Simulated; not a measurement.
# Cr6N3, PBE: a self-consistent calculation at fixed positions

Program: an electronic-structure code (development build), plane waves with its own PAW datasets. The cell is strained, with displaced atoms. It was generated, and needn't be a real material.

## Input

Lengths are in Å, energies in eV and positions fractional. Keys for the starting density, mixing and convergence are left out.

```yaml
crystal:
  lattice:
    - [2.537333, 4.274635, -0.016774]
    - [-2.354946, 4.16934, -0.024857]
    - [0.007523, -0.022369, 4.487248]
  atoms:
    - { symbol: Cr, position: [0.373198, 0.63136, 0.248251] }
    - { symbol: Cr, position: [0.05821, 0.293973, 0.210627] }
    - { symbol: Cr, position: [0.674564, 0.958506, 0.257138] }
    - { symbol: Cr, position: [0.997655, 0.664742, 0.719804] }
    - { symbol: Cr, position: [0.591626, 0.373806, 0.726728] }
    - { symbol: Cr, position: [0.350446, 0.986947, 0.726293] }
    - { symbol: "N", position: [0.35962, 0.300138, 0.531563] }
    - { symbol: "N", position: [0.694468, 0.685196, 0.527451] }
    - { symbol: "N", position: [0.02815, 0.932862, 0.047447] }
kpoints:
  mp_grid: { grid: [4, 4, 4], shift: [0.5, 0.0, 0.0] }
magnetization:
  spin_polarized: false
scf:
  occupations: { method: fermi_dirac }
  lower_state_search: "off"
hamiltonian:
  pseudopotentials: { kind: paw }
  xc: pbe
basis:
  ecutwfc: 420
```

## Result

- Free energy: -21418.3610 eV per cell, -2379.8179 eV per atom (its zero depends on the PAW datasets)
- Energy extrapolated to zero smearing: -21418.1892 eV per cell
- Valence electrons: 99
- k-points at the start of the run: 32
- Spin: not polarised

Electrons near each atom are the smooth valence density's integral over a sphere (radii in Å: Cr 1.40, N 1.02). The spheres may overlap, only waves up to 11 Å⁻¹ are summed, and the values aren't ionic charges.

| Atom | Electrons |
|---|---|
| Cr 1 | 14.15 |
| Cr 2 | 13.75 |
| Cr 3 | 14.48 |
| Cr 4 | 14.64 |
| Cr 5 | 14.67 |
| Cr 6 | 14.56 |
| N 7 | 5.55 |
| N 8 | 5.44 |
| N 9 | 5.05 |

Long-wave Fourier components of the smooth valence density, as its integral over the cell times exp(-iG·r), in electrons:

| h k l | d, Å | Re | Im |
|---|---|---|---|
| 0 0 1 | 4.487 | -7.24 | 0.23 |
| 1 0 0 | 4.311 | -7.40 | -4.96 |
| 1 1 0 | 4.219 | -4.98 | 3.06 |
| 0 1 0 | 4.153 | -1.37 | 4.48 |
| 1 0 -1 | 3.112 | 8.46 | 1.29 |
| 1 0 1 | 3.106 | 9.46 | -5.53 |
| 1 1 -1 | 3.089 | 9.13 | -2.56 |
| 0 1 -1 | 3.060 | 5.58 | 2.09 |
| 1 1 1 | 3.058 | 4.00 | -2.59 |
| 0 1 1 | 3.036 | 3.49 | -5.20 |
| 2 1 0 | 2.485 | -22.6 | -1.80 |
| 1 -1 0 | 2.444 | -1.31 | 0.20 |
| 1 2 0 | 2.394 | -20.8 | -2.97 |
| 0 0 2 | 2.244 | -35.6 | -13.4 |

This state isn't known to be the ground state.
